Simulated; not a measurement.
# Ni4LaCa, r2SCAN: a self-consistent calculation at fixed positions

Program: an electronic-structure code (development build), plane waves with its own PAW datasets. The cell is a crystal's, with a point defect. It was generated, and needn't be a real material.

## Input

Lengths are in Å, energies in eV and positions fractional. Keys for the starting density, mixing and convergence are left out.

```yaml
crystal:
  lattice:
    - [0.007326, 3.710463, 3.650158]
    - [3.675485, 0.03666, 3.620823]
    - [3.668811, 3.674454, 0.043334]
  atoms:
    - { symbol: Ni, position: [0.598961, 0.658979, 0.618499] }
    - { symbol: Ni, position: [0.162271, 0.585523, 0.600582] }
    - { symbol: Ni, position: [0.616223, 0.603772, 0.164133] }
    - { symbol: Ni, position: [0.612376, 0.1337, 0.611503] }
    - { symbol: La, position: [0.97793, 0.018804, 0.017009] }
    - { symbol: Ca, position: [0.236114, 0.243732, 0.266788] }
kpoints:
  mp_grid: { grid: [4, 4, 4], shift: [0.5, 0.5, 0.0] }
magnetization:
  spin_polarized: false
scf:
  occupations: { method: fermi_dirac, width: 0.0259 }
  lower_state_search: "off"
hamiltonian:
  pseudopotentials: { kind: paw }
  xc: r2scan
basis:
  ecutwfc: 500
```

## Result

- Free energy: -31468.2380 eV per cell, -5244.7063 eV per atom (its zero depends on the PAW datasets)
- Energy extrapolated to zero smearing: -31468.2316 eV per cell
- Valence electrons: 93
- k-points at the start of the run: 32
- Spin: not polarised

Electrons near each atom are the smooth valence density's integral over a sphere (radii in Å: Ni 1.38, La 1.40, Ca 1.40). The spheres may overlap, only waves up to 11 Å⁻¹ are summed, and the values aren't ionic charges.

| Atom | Electrons |
|---|---|
| Ni 1 | 17.67 |
| Ni 2 | 17.74 |
| Ni 3 | 17.73 |
| Ni 4 | 17.73 |
| La 5 | 8.40 |
| Ca 6 | 8.67 |

Long-wave Fourier components of the smooth valence density, as its integral over the cell times exp(-iG·r), in electrons:

| h k l | d, Å | Re | Im |
|---|---|---|---|
| 1 1 1 | 4.250 | -13.1 | -17.7 |
| 1 0 0 | 4.239 | -21.0 | 10.1 |
| 0 1 0 | 4.194 | -17.2 | 11.0 |
| 0 0 1 | 4.183 | -22.3 | 8.62 |
| 1 0 1 | 3.674 | 8.35 | 0.49 |
| 0 1 1 | 3.668 | 3.20 | 0.54 |
| 1 1 0 | 3.613 | 0.31 | -0.43 |
| 2 1 1 | 2.602 | 7.79 | 1.92 |
| 1 1 2 | 2.596 | 7.46 | 8.80 |
| 1 -1 0 | 2.596 | 8.38 | 8.84 |
| 1 2 1 | 2.579 | 6.92 | 7.82 |
| 1 0 -1 | 2.569 | 8.96 | 4.12 |
| 0 1 -1 | 2.551 | 8.16 | -4.19 |
| 2 1 2 | 2.225 | 16.1 | -22.1 |

This state isn't known to be the ground state.
